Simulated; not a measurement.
# Ce2MnN3, a composed functional: a self-consistent calculation at fixed positions

Program: an electronic-structure code (development build), plane waves with its own PAW datasets. The cell matches entry 1005058 of the Crystallography Open Database, at 0.998 times its volume per atom.

## Input

Lengths are in Å, energies in eV and positions fractional. Keys for the starting density, mixing and convergence are left out.

```yaml
crystal:
  lattice:
    - [0.0, 3.442295, 0.0]
    - [3.74754, 0.0, 0.0]
    - [1.87377, 1.721148, -6.226062]
  atoms:
    - { symbol: Ce, position: [0.35332, 0.35332, 0.29336] }
    - { symbol: Ce, position: [0.64668, 0.64668, 0.70664] }
    - { symbol: Mn, position: [0.0, 0.0, 0.0] }
    - { symbol: "N", position: [0.0, 0.5, 0.0] }
    - { symbol: "N", position: [0.1638, 0.1638, 0.6724] }
    - { symbol: "N", position: [0.8362, 0.8362, 0.3276] }
kpoints:
  mp_grid: { grid: [3, 3, 2], shift: [0, 0, 0] }
magnetization:
  spin_polarized: false
scf:
  occupations: { method: methfessel_paxton, width: 0.2736 }
hamiltonian:
  pseudopotentials: { kind: paw }
  xc: { exchange: pbesol, correlation: pbesol, exx: { coeff: 0.373 } }
basis:
  ecutwfc: 420
```

## Result

The hybrid ran on the mesh above. Its free energy and density were then corrected to a 5×5×3 mesh, by adding the change that a PBEsol run showed between the two meshes.

- Free energy: -18079.8646 eV per cell, -3013.3108 eV per atom (its zero depends on the PAW datasets)
- Valence electrons: 54
- k-points at the start of the run: 10
- Spin: not polarised

Electrons near each atom are the smooth valence density's integral over a sphere (radii in Å: Ce 1.40, Mn 1.40, N 1.02). The spheres may overlap, only waves up to 11 Å⁻¹ are summed, and the values aren't ionic charges.

| Atom | Electrons |
|---|---|
| Ce 1 | 9.28 |
| Ce 2 | 9.28 |
| Mn 3 | 15.51 |
| N 4 | 5.03 |
| N 5 | 4.88 |
| N 6 | 4.88 |

Long-wave Fourier components of the smooth valence density, as its integral over the cell times exp(-iG·r), in electrons:

| h k l | d, Å | Re | Im |
|---|---|---|---|
| 0 0 1 | 6.226 | 8.90 | 0.00 |
| 0 1 0 | 3.588 | 4.67 | 0.00 |
| 0 1 1 | 3.588 | 4.67 | 0.00 |
| 1 0 0 | 3.318 | 12.1 | 0.00 |
| 1 0 1 | 3.318 | 12.1 | 0.00 |
| 0 0 2 | 3.113 | 2.24 | 0.00 |
| 0 1 2 | 2.782 | 7.26 | 0.00 |
| 0 1 -1 | 2.782 | 7.26 | 0.00 |
| 1 0 2 | 2.650 | 12.7 | 0.00 |
| 1 0 -1 | 2.650 | 12.7 | 0.00 |
| 1 1 1 | 2.535 | 18.3 | 0.00 |
| 1 -1 0 | 2.535 | 18.3 | 0.00 |
| 1 1 0 | 2.348 | 2.08 | 0.00 |
| 1 1 2 | 2.348 | 2.08 | 0.00 |

This state isn't known to be the ground state.
